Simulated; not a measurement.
# Bi, PBEsol: a self-consistent calculation at fixed positions

Program: an electronic-structure code (development build), plane waves with its own PAW datasets. The cell is a known structure type with other elements put in, at an estimated volume. It was generated, and needn't be a real material.

## Input

Lengths are in Å, energies in eV and positions fractional. Keys for the starting density, mixing and convergence are left out.

```yaml
crystal:
  lattice:
    - [-2.055197, 2.055197, 2.055197]
    - [2.055197, -2.055197, 2.055197]
    - [2.055197, 2.055197, -2.055197]
  atoms:
    - { symbol: Bi, position: [0.0, 0.0, 0.0] }
kpoints:
  mp_grid: { grid: [6, 6, 6], shift: [0.5, 0.5, 0.5] }
magnetization:
  spin_polarized: false
scf:
  occupations: { method: fermi_dirac, width: 0.1272 }
  lower_state_search: "off"
hamiltonian:
  pseudopotentials: { kind: paw }
  xc: pbesol
basis:
  ecutwfc: 420
```

## Result

- Free energy: -12241.8221 eV per cell, -12241.8221 eV per atom (its zero depends on the PAW datasets)
- Energy extrapolated to zero smearing: -12241.8037 eV per cell
- Valence electrons: 15
- k-points at the start of the run: 14
- Spin: not polarised

Electrons near each atom are the smooth valence density's integral over a sphere (radii in Å: Bi 1.40). The spheres may overlap, only waves up to 11 Å⁻¹ are summed, and the values aren't ionic charges.

| Atom | Electrons |
|---|---|
| Bi 1 | 12.67 |

Long-wave Fourier components of the smooth valence density, as its integral over the cell times exp(-iG·r), in electrons:

| h k l | d, Å | Re | Im |
|---|---|---|---|
| 0 0 1 | 2.906 | 7.56 | 0.00 |
| 0 1 0 | 2.906 | 7.56 | 0.00 |
| 0 1 -1 | 2.906 | 7.56 | 0.00 |
| 1 0 0 | 2.906 | 7.56 | 0.00 |
| 1 0 -1 | 2.906 | 7.56 | 0.00 |
| 1 -1 0 | 2.906 | 7.56 | 0.00 |
| 1 1 -1 | 2.055 | 4.60 | 0.00 |
| 1 -1 1 | 2.055 | 4.60 | 0.00 |
| 1 -1 -1 | 2.055 | 4.60 | 0.00 |
| 0 2 -1 | 1.678 | 3.02 | 0.00 |
| 1 1 0 | 1.678 | 3.02 | 0.00 |
| 1 1 -2 | 1.678 | 3.02 | 0.00 |
| 2 0 -1 | 1.678 | 3.02 | 0.00 |
| 0 1 1 | 1.678 | 3.02 | 0.00 |

This state isn't known to be the ground state.
